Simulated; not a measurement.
# SeEr, a composed functional: a self-consistent calculation at fixed positions

Program: an electronic-structure code (development build), plane waves with its own PAW datasets. The cell is a known structure type with other elements put in, at an estimated volume. It was generated, and needn't be a real material.

## Input

Lengths are in Å, energies in eV and positions fractional. Keys for the starting density, mixing and convergence are left out.

```yaml
crystal:
  lattice:
    - [0.0, 3.039868, 3.039868]
    - [3.039868, 0.0, 3.039868]
    - [3.039868, 3.039868, 0.0]
  atoms:
    - { symbol: Se, position: [0.5, 0.5, 0.5] }
    - { symbol: Er, position: [0.0, 0.0, 0.0] }
kpoints:
  mp_grid: { grid: [5, 5, 5], shift: [0.0, 0.0, 0.0] }
magnetization:
  spin_polarized: false
scf:
  occupations: { method: fermi_dirac }
  lower_state_search: "off"
hamiltonian:
  pseudopotentials: { kind: paw }
  xc: { exchange: b88, correlation: vwn5 }
basis:
  ecutwfc: 420
```

## Result

- Free energy: -17721.5607 eV per cell, -8860.7803 eV per atom (its zero depends on the PAW datasets)
- Energy extrapolated to zero smearing: -17721.2781 eV per cell
- Valence electrons: 38
- k-points at the start of the run: 10
- Spin: not polarised

Electrons near each atom are the smooth valence density's integral over a sphere (radii in Å: Se 1.40, Er 1.40). The spheres may overlap, only waves up to 11 Å⁻¹ are summed, and the values aren't ionic charges.

| Atom | Electrons |
|---|---|
| Se 1 | 15.15 |
| Er 2 | 19.97 |

Long-wave Fourier components of the smooth valence density, as its integral over the cell times exp(-iG·r), in electrons:

| h k l | d, Å | Re | Im |
|---|---|---|---|
| 0 0 1 | 3.510 | 3.93 | 0.00 |
| 0 1 0 | 3.510 | 3.93 | 0.00 |
| 1 0 0 | 3.510 | 3.93 | 0.00 |
| 1 1 1 | 3.510 | 3.93 | 0.00 |
| 0 1 1 | 3.040 | 25.9 | 0.00 |
| 1 0 1 | 3.040 | 25.9 | 0.00 |
| 1 1 0 | 3.040 | 25.9 | 0.00 |
| 0 1 -1 | 2.150 | 19.5 | 0.00 |
| 1 0 -1 | 2.150 | 19.5 | 0.00 |
| 1 1 2 | 2.150 | 19.5 | 0.00 |
| 1 -1 0 | 2.150 | 19.5 | 0.00 |
| 1 2 1 | 2.150 | 19.5 | 0.00 |
| 2 1 1 | 2.150 | 19.5 | 0.00 |
| 0 1 2 | 1.833 | 2.29 | 0.00 |

This state isn't known to be the ground state.
